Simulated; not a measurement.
# Dy2H2Ge2Co2, PBE: a self-consistent calculation at fixed positions

Program: an electronic-structure code (development build), plane waves with its own PAW datasets. The cell is a known structure type with other elements put in, at an estimated volume. It was generated, and needn't be a real material.

## Input

Lengths are in Å, energies in eV and positions fractional. Keys for the starting density, mixing and convergence are left out.

```yaml
crystal:
  lattice:
    - [3.94566664, 0.0, 0.0]
    - [0.0, 3.94566664, 0.0]
    - [0.0, 0.0, 7.55438852]
  atoms:
    - { symbol: Dy, position: [0.25, 0.25, 0.6709] }
    - { symbol: Dy, position: [0.75, 0.75, 0.3291] }
    - { symbol: H, position: [0.25, 0.75, 0.5] }
    - { symbol: H, position: [0.75, 0.25, 0.5] }
    - { symbol: Ge, position: [0.25, 0.25, 0.1643] }
    - { symbol: Ge, position: [0.75, 0.75, 0.8357] }
    - { symbol: Co, position: [0.75, 0.25, 0.0] }
    - { symbol: Co, position: [0.25, 0.75, 0.0] }
kpoints:
  mp_grid: { grid: [5, 5, 3], shift: [0.5, 0.5, 0.0] }
magnetization:
  spin_polarized: true
scf:
  occupations: { method: methfessel_paxton, width: 0.055 }
hamiltonian:
  pseudopotentials: { kind: paw }
  xc: pbe
basis:
  ecutwfc: 420
```

## Result

- Free energy: -40089.6783 eV per cell, -5011.2098 eV per atom (its zero depends on the PAW datasets)
- Energy extrapolated to zero smearing: -40089.6780 eV per cell
- Valence electrons: 104
- k-points at the start of the run: 38 (the crystal's symmetry wasn't imposed)
- Spin: collinear
- Total spin moment of the cell: about 9.1 μB

Electrons near each atom are the smooth valence density's integral over a sphere (radii in Å: Dy 1.40, H 0.66, Ge 1.40, Co 1.39). The spheres may overlap, only waves up to 11 Å⁻¹ are summed, and the values aren't ionic charges. The spin moments are the program's own, from other spheres that don't overlap.

| Atom | Electrons | Spin moment, μB |
|---|---|---|
| Dy 1 | 17.84 | 4.56 |
| Dy 2 | 17.84 | 4.56 |
| H 3 | 0.65 | -0.01 |
| H 4 | 0.65 | -0.01 |
| Ge 5 | 13.34 | -0.01 |
| Ge 6 | 13.34 | -0.01 |
| Co 7 | 16.95 | -0.06 |
| Co 8 | 16.95 | -0.06 |

Long-wave Fourier components of the smooth valence density, as its integral over the cell times exp(-iG·r), in electrons:

| h k l | d, Å | Re | Im |
|---|---|---|---|
| 0 0 1 | 7.554 | 26.4 | 0.00 |
| 0 0 2 | 3.777 | 3.33 | 0.00 |
| 0 1 1 | 3.497 | 6.40 | 0.00 |
| 0 1 -1 | 3.497 | -6.40 | 0.00 |
| 1 0 1 | 3.497 | 6.39 | 0.00 |
| 1 0 -1 | 3.497 | -6.39 | 0.00 |
| 1 1 0 | 2.790 | -16.7 | 0.00 |
| 1 -1 0 | 2.790 | 16.7 | 0.00 |
| 0 1 2 | 2.728 | -35.7 | 0.00 |
| 0 1 -2 | 2.728 | 35.7 | 0.00 |
| 1 0 2 | 2.728 | -35.7 | 0.00 |
| 1 0 -2 | 2.728 | 35.7 | 0.00 |
| 1 1 1 | 2.617 | 23.7 | 0.00 |
| 1 1 -1 | 2.617 | 23.7 | 0.00 |

This state isn't known to be the ground state. An open f shell has many self-consistent states, and a run often ends in a higher one.
